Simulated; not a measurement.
# BaP2O7ZrF, r2SCAN: a self-consistent calculation at fixed positions

Program: an electronic-structure code (development build), plane waves with its own PAW datasets. The cell is a crystal's, with a point defect. It was generated, and needn't be a real material.

## Input

Lengths are in Å, energies in eV and positions fractional. Keys for the starting density, mixing and convergence are left out.

```yaml
crystal:
  lattice:
    - [5.250511, 0.022071, -0.036074]
    - [-2.606142, 4.561193, 0.001689]
    - [-0.054075, -0.028297, 7.819558]
  atoms:
    - { symbol: Ba, position: [0.992643, 0.966916, 0.982967] }
    - { symbol: P, position: [0.340415, 0.669148, 0.728909] }
    - { symbol: P, position: [0.671303, 0.328066, 0.259506] }
    - { symbol: O, position: [0.315117, 0.653883, 0.904874] }
    - { symbol: O, position: [0.68281, 0.352534, 0.065543] }
    - { symbol: Zr, position: [0.985678, 0.006016, 0.502279] }
    - { symbol: F, position: [0.163339, 0.34184, 0.665349] }
    - { symbol: O, position: [0.668996, 0.84076, 0.659878] }
    - { symbol: O, position: [0.168276, 0.834582, 0.667291] }
    - { symbol: O, position: [0.336244, 0.197034, 0.337117] }
    - { symbol: O, position: [0.840655, 0.660001, 0.321815] }
    - { symbol: O, position: [0.841198, 0.175943, 0.331518] }
kpoints:
  mp_grid: { grid: [4, 4, 3], shift: [0.5, 0.5, 0.0] }
magnetization:
  spin_polarized: false
scf:
  occupations: { method: fermi_dirac, width: 0.0876 }
  lower_state_search: "off"
hamiltonian:
  pseudopotentials: { kind: paw }
  xc: r2scan
total_charge: -2
basis:
  ecutwfc: 500
```

## Result

- Free energy: -16457.6235 eV per cell, -1371.4686 eV per atom (its zero depends on the PAW datasets)
- Energy extrapolated to zero smearing: -16457.5300 eV per cell
- Valence electrons: 83
- k-points at the start of the run: 24
- Spin: not polarised

Electrons near each atom are the smooth valence density's integral over a sphere (radii in Å: Ba 1.40, P 1.39, O 0.95, Zr 1.40, F 0.96). The spheres may overlap, only waves up to 11 Å⁻¹ are summed, and the values aren't ionic charges.

| Atom | Electrons |
|---|---|
| Ba 1 | 7.43 |
| P 2 | 10.11 |
| P 3 | 9.00 |
| O 4 | 6.11 |
| O 5 | 5.92 |
| Zr 6 | 11.08 |
| F 7 | 6.98 |
| O 8 | 5.98 |
| O 9 | 5.95 |
| O 10 | 5.86 |
| O 11 | 5.94 |
| O 12 | 6.01 |

Long-wave Fourier components of the smooth valence density, as its integral over the cell times exp(-iG·r), in electrons:

| h k l | d, Å | Re | Im |
|---|---|---|---|
| 0 0 1 | 7.819 | -10.8 | 2.41 |
| 0 1 0 | 4.572 | 8.65 | -0.37 |
| 1 0 0 | 4.569 | 13.2 | 0.28 |
| 1 -1 0 | 4.537 | 11.2 | 1.27 |
| 1 0 -1 | 3.972 | -25.8 | 0.58 |
| 0 1 -1 | 3.959 | 6.09 | 0.78 |
| 1 -1 -1 | 3.938 | 6.91 | -3.35 |
| 0 1 1 | 3.935 | -25.4 | 2.79 |
| 1 0 1 | 3.919 | 8.27 | 1.06 |
| 1 -1 1 | 3.910 | -26.2 | -3.67 |
| 0 0 2 | 3.909 | -2.77 | 0.23 |
| 1 0 -2 | 2.994 | 5.72 | 1.94 |
| 0 1 -2 | 2.982 | 5.44 | -0.06 |
| 1 -1 -2 | 2.974 | 4.43 | -1.13 |

This state isn't known to be the ground state.
